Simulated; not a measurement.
# Rb2FeF6Na, a composed functional: a self-consistent calculation at fixed positions

Program: an electronic-structure code (development build), plane waves with its own PAW datasets. The cell is a known structure type with other elements put in, at an estimated volume. It was generated, and needn't be a real material.

## Input

Lengths are in Å, energies in eV and positions fractional. Keys for the starting density, mixing and convergence are left out.

```yaml
crystal:
  lattice:
    - [0.0, 4.25619, 4.25619]
    - [4.25619, 0.0, 4.25619]
    - [4.25619, 4.25619, 0.0]
  atoms:
    - { symbol: Rb, position: [0.25, 0.25, 0.25] }
    - { symbol: Rb, position: [0.75, 0.75, 0.75] }
    - { symbol: Fe, position: [0.0, 0.0, 0.0] }
    - { symbol: F, position: [0.7769, 0.2231, 0.2231] }
    - { symbol: F, position: [0.2231, 0.7769, 0.2231] }
    - { symbol: F, position: [0.2231, 0.7769, 0.7769] }
    - { symbol: F, position: [0.7769, 0.2231, 0.7769] }
    - { symbol: F, position: [0.2231, 0.2231, 0.7769] }
    - { symbol: F, position: [0.7769, 0.7769, 0.2231] }
    - { symbol: Na, position: [0.5, 0.5, 0.5] }
kpoints:
  mp_grid: { grid: [4, 4, 4], shift: [0.0, 0.0, 0.0] }
magnetization:
  spin_polarized: false
scf:
  occupations: { method: fermi_dirac }
  lower_state_search: "off"
hamiltonian:
  pseudopotentials: { kind: paw }
  xc: { exchange: { rpw86: 0.81, rpbe: 0.19 }, correlation: lda }
basis:
  ecutwfc: 420
```

## Result

- Free energy: -17668.2799 eV per cell, -1766.8280 eV per atom (its zero depends on the PAW datasets)
- Energy extrapolated to zero smearing: -17668.1462 eV per cell
- Valence electrons: 85
- k-points at the start of the run: 8
- Spin: not polarised

Electrons near each atom are the smooth valence density's integral over a sphere (radii in Å: Rb 1.40, Fe 1.40, F 0.96, Na 1.40). The spheres may overlap, only waves up to 11 Å⁻¹ are summed, and the values aren't ionic charges.

| Atom | Electrons |
|---|---|
| Rb 1 | 7.47 |
| Rb 2 | 7.47 |
| Fe 3 | 16.61 |
| F 4 | 6.73 |
| F 5 | 6.73 |
| F 6 | 6.73 |
| F 7 | 6.73 |
| F 8 | 6.73 |
| F 9 | 6.73 |
| Na 10 | 8.30 |

Long-wave Fourier components of the smooth valence density, as its integral over the cell times exp(-iG·r), in electrons:

| h k l | d, Å | Re | Im |
|---|---|---|---|
| 0 0 1 | 4.915 | 12.4 | 0.00 |
| 0 1 0 | 4.915 | 12.4 | 0.00 |
| 1 0 0 | 4.915 | 12.4 | 0.00 |
| 1 1 1 | 4.915 | 12.4 | 0.00 |
| 0 1 1 | 4.256 | 22.0 | 0.00 |
| 1 0 1 | 4.256 | 22.0 | 0.00 |
| 1 1 0 | 4.256 | 22.0 | 0.00 |
| 0 1 -1 | 3.010 | 16.5 | 0.00 |
| 1 0 -1 | 3.010 | 16.5 | 0.00 |
| 1 1 2 | 3.010 | 16.5 | 0.00 |
| 1 2 1 | 3.010 | 16.5 | 0.00 |
| 1 -1 0 | 3.010 | 16.5 | 0.00 |
| 2 1 1 | 3.010 | 16.5 | 0.00 |
| 0 1 2 | 2.567 | 2.52 | 0.00 |

This state isn't known to be the ground state.
